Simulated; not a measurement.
# Ba2CuWO6, PBE: a self-consistent calculation at fixed positions

Program: an electronic-structure code (development build), plane waves with its own PAW datasets. The cell is strained, with displaced atoms. It was generated, and needn't be a real material.

## Input

Lengths are in Å, energies in eV and positions fractional. Keys for the starting density, mixing and convergence are left out.

```yaml
crystal:
  lattice:
    - [0.083942, 5.422001, -0.250256]
    - [5.733085, 0.083942, -0.012574]
    - [2.918272, 2.947185, -4.643703]
  atoms:
    - { symbol: Ba, position: [0.708663, 0.237131, 0.556801] }
    - { symbol: Ba, position: [0.232854, 0.75504, 0.507454] }
    - { symbol: Cu, position: [0.040314, 0.042967, 0.99988] }
    - { symbol: W, position: [0.486898, 0.47266, 0.000561] }
    - { symbol: O, position: [0.215339, 0.240924, 0.997373] }
    - { symbol: O, position: [0.276738, 0.772456, 0.978478] }
    - { symbol: O, position: [0.772168, 0.736499, 0.029905] }
    - { symbol: O, position: [0.714871, 0.217106, 0.023175] }
    - { symbol: O, position: [0.250827, 0.240912, 0.454374] }
    - { symbol: O, position: [0.758633, 0.709968, 0.520044] }
kpoints:
  mp_grid: { grid: [4, 4, 4], shift: [0.0, 0.0, 0.5] }
magnetization:
  spin_polarized: false
scf:
  occupations: { method: methfessel_paxton, width: 0.0174 }
  lower_state_search: "off"
hamiltonian:
  pseudopotentials: { kind: paw }
  xc: pbe
basis:
  ecutwfc: 420
```

## Result

- Free energy: -32316.1857 eV per cell, -3231.6186 eV per atom (its zero depends on the PAW datasets)
- Energy extrapolated to zero smearing: -32316.1857 eV per cell
- Valence electrons: 89
- k-points at the start of the run: 32
- Spin: not polarised

Electrons near each atom are the smooth valence density's integral over a sphere (radii in Å: Ba 1.40, Cu 1.40, W 1.40, O 0.95). The spheres may overlap, only waves up to 11 Å⁻¹ are summed, and the values aren't ionic charges.

| Atom | Electrons |
|---|---|
| Ba 1 | 7.45 |
| Ba 2 | 7.42 |
| Cu 3 | 20.26 |
| W 4 | 12.63 |
| O 5 | 6.05 |
| O 6 | 5.65 |
| O 7 | 5.52 |
| O 8 | 5.72 |
| O 9 | 5.63 |
| O 10 | 5.61 |

Long-wave Fourier components of the smooth valence density, as its integral over the cell times exp(-iG·r), in electrons:

| h k l | d, Å | Re | Im |
|---|---|---|---|
| 0 1 1 | 4.839 | 7.37 | -6.56 |
| 0 1 0 | 4.829 | 7.34 | -6.19 |
| 1 0 1 | 4.826 | 4.86 | -5.21 |
| 0 0 1 | 4.498 | 25.6 | 0.53 |
| 1 0 0 | 4.461 | 5.31 | -5.00 |
| 1 1 1 | 3.992 | 22.3 | -3.35 |
| 1 -1 0 | 3.875 | 24.6 | -4.30 |
| 1 1 2 | 3.091 | 19.0 | -8.35 |
| 1 -1 1 | 3.030 | 19.6 | -0.73 |
| 1 1 0 | 2.891 | 15.8 | -5.66 |
| 0 2 1 | 2.865 | 15.6 | -3.64 |
| 1 -1 -1 | 2.849 | 18.2 | 4.55 |
| 1 0 2 | 2.727 | 15.7 | -4.13 |
| 2 0 1 | 2.702 | 16.3 | -4.93 |

This state isn't known to be the ground state.
